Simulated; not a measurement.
# PaNa3F8, r2SCAN: a self-consistent calculation at fixed positions

Program: an electronic-structure code (development build), plane waves with its own PAW datasets. The cell is strained, with displaced atoms. It was generated, and needn't be a real material.

## Input

Lengths are in Å, energies in eV and positions fractional. Keys for the starting density, mixing and convergence are left out.

```yaml
crystal:
  lattice:
    - [-0.006419, 5.578494, -0.056774]
    - [5.568699, -0.006419, -0.012478]
    - [2.793579, 2.842631, -5.590779]
  atoms:
    - { symbol: Pa, position: [0.995581, 0.022014, 0.981658] }
    - { symbol: Na, position: [0.248682, 0.721262, 0.48914] }
    - { symbol: Na, position: [0.721534, 0.230005, 0.527282] }
    - { symbol: Na, position: [0.461822, 0.519786, 0.009771] }
    - { symbol: F, position: [0.323958, 0.315258, 0.773843] }
    - { symbol: F, position: [0.377407, 0.891613, 0.741957] }
    - { symbol: F, position: [0.944568, 0.905158, 0.749653] }
    - { symbol: F, position: [0.928721, 0.38541, 0.721942] }
    - { symbol: F, position: [0.640548, 0.113959, 0.25489] }
    - { symbol: F, position: [0.630128, 0.686787, 0.229113] }
    - { symbol: F, position: [0.125849, 0.683443, 0.216081] }
    - { symbol: F, position: [0.166822, 0.102112, 0.224483] }
kpoints:
  mp_grid: { grid: [4, 4, 3], shift: [0.0, 0.5, 0.5] }
magnetization:
  spin_polarized: false
scf:
  occupations: { method: cold, width: 0.0131 }
  lower_state_search: "off"
hamiltonian:
  pseudopotentials: { kind: paw }
  xc: r2scan
basis:
  ecutwfc: 500
```

## Result

- Free energy: -24619.9394 eV per cell, -2051.6616 eV per atom (its zero depends on the PAW datasets)
- Energy extrapolated to zero smearing: -24619.9394 eV per cell
- Valence electrons: 96
- k-points at the start of the run: 24
- Spin: not polarised

Electrons near each atom are the smooth valence density's integral over a sphere (radii in Å: Pa 1.40, Na 1.40, F 0.96). The spheres may overlap, only waves up to 11 Å⁻¹ are summed, and the values aren't ionic charges.

| Atom | Electrons |
|---|---|
| Pa 1 | 9.79 |
| Na 2 | 8.45 |
| Na 3 | 8.29 |
| Na 4 | 8.26 |
| F 5 | 6.83 |
| F 6 | 6.74 |
| F 7 | 6.78 |
| F 8 | 6.76 |
| F 9 | 6.72 |
| F 10 | 6.74 |
| F 11 | 6.74 |
| F 12 | 6.72 |

Long-wave Fourier components of the smooth valence density, as its integral over the cell times exp(-iG·r), in electrons:

| h k l | d, Å | Re | Im |
|---|---|---|---|
| 0 0 1 | 5.555 | 3.63 | 1.27 |
| 1 0 1 | 5.026 | 4.77 | 2.42 |
| 0 1 1 | 4.987 | 8.87 | 0.73 |
| 0 1 0 | 4.969 | 8.14 | 1.09 |
| 1 0 0 | 4.944 | 3.03 | -7.63 |
| 1 -1 0 | 3.946 | -1.60 | 2.39 |
| 1 1 1 | 3.936 | 1.86 | -3.66 |
| 1 1 2 | 3.239 | 24.3 | 4.01 |
| 1 -1 1 | 3.234 | 27.3 | 1.45 |
| 1 -1 -1 | 3.200 | 28.0 | 1.80 |
| 1 1 0 | 3.185 | 21.1 | 1.65 |
| 1 0 2 | 3.115 | -3.01 | 1.07 |
| 0 1 2 | 3.090 | -9.32 | 1.56 |
| 0 1 -1 | 3.077 | -8.45 | 1.64 |

This state isn't known to be the ground state.
